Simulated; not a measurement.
# Cr2C2F6, a composed functional: a self-consistent calculation at fixed positions

Program: an electronic-structure code (development build), plane waves with its own PAW datasets. The cell is a known structure type with other elements put in, at an estimated volume. It was generated, and needn't be a real material.

## Input

Lengths are in Å, energies in eV and positions fractional. Keys for the starting density, mixing and convergence are left out.

```yaml
crystal:
  lattice:
    - [2.48722616, 4.30799602, 0.0]
    - [-2.48722616, 4.30799602, 0.0]
    - [-2.48722616, 1.43599502, 5.42905649]
  atoms:
    - { symbol: Cr, position: [0.0, 0.0, 0.0] }
    - { symbol: Cr, position: [0.5, 0.0, 0.5] }
    - { symbol: C, position: [0.25, 0.5, 0.75] }
    - { symbol: C, position: [0.75, 0.5, 0.25] }
    - { symbol: F, position: [0.5241, 0.2259, 0.75] }
    - { symbol: F, position: [0.25, 0.7741, 0.75] }
    - { symbol: F, position: [0.9759, 0.5, 0.75] }
    - { symbol: F, position: [0.4759, 0.7741, 0.25] }
    - { symbol: F, position: [0.75, 0.2259, 0.25] }
    - { symbol: F, position: [0.0241, 0.5, 0.25] }
kpoints:
  mp_grid: { grid: [4, 5, 4], shift: [0.0, 0.0, 0.0] }
magnetization:
  spin_polarized: false
scf:
  occupations: { method: tetrahedron }
  lower_state_search: "off"
hamiltonian:
  pseudopotentials: { kind: paw }
  xc: { exchange: slater, correlation: none }
basis:
  ecutwfc: 420
```

## Result

- Free energy: -11631.7728 eV per cell, -1163.1773 eV per atom (its zero depends on the PAW datasets)
- Valence electrons: 78
- k-points at the start of the run: 42
- Spin: not polarised

Electrons near each atom are the smooth valence density's integral over a sphere (radii in Å: Cr 1.40, C 1.06, F 0.96). The spheres may overlap, only waves up to 11 Å⁻¹ are summed, and the values aren't ionic charges.

| Atom | Electrons |
|---|---|
| Cr 1 | 12.98 |
| Cr 2 | 12.98 |
| C 3 | 5.20 |
| C 4 | 5.20 |
| F 5 | 6.80 |
| F 6 | 6.80 |
| F 7 | 6.80 |
| F 8 | 6.80 |
| F 9 | 6.80 |
| F 10 | 6.80 |

Long-wave Fourier components of the smooth valence density, as its integral over the cell times exp(-iG·r), in electrons:

| h k l | d, Å | Re | Im |
|---|---|---|---|
| 0 1 0 | 3.808 | 7.92 | 0.00 |
| 1 1 1 | 3.808 | 7.92 | 0.00 |
| 1 0 -1 | 3.808 | 7.92 | 0.00 |
| 0 1 2 | 2.959 | 29.8 | 0.00 |
| 1 0 1 | 2.959 | 29.8 | 0.00 |
| 1 1 -1 | 2.959 | 29.8 | 0.00 |
| 0 0 2 | 2.715 | -15.4 | 0.00 |
| 1 2 1 | 2.487 | 8.08 | 0.00 |
| 1 -1 -1 | 2.487 | 8.08 | 0.00 |
| 2 1 0 | 2.487 | 8.08 | 0.00 |
| 1 -1 0 | 2.261 | -19.9 | 0.00 |
| 1 2 0 | 2.261 | 19.9 | 0.00 |
| 1 -1 -2 | 2.261 | 19.9 | 0.00 |
| 1 2 2 | 2.261 | -19.9 | 0.00 |

This state isn't known to be the ground state.
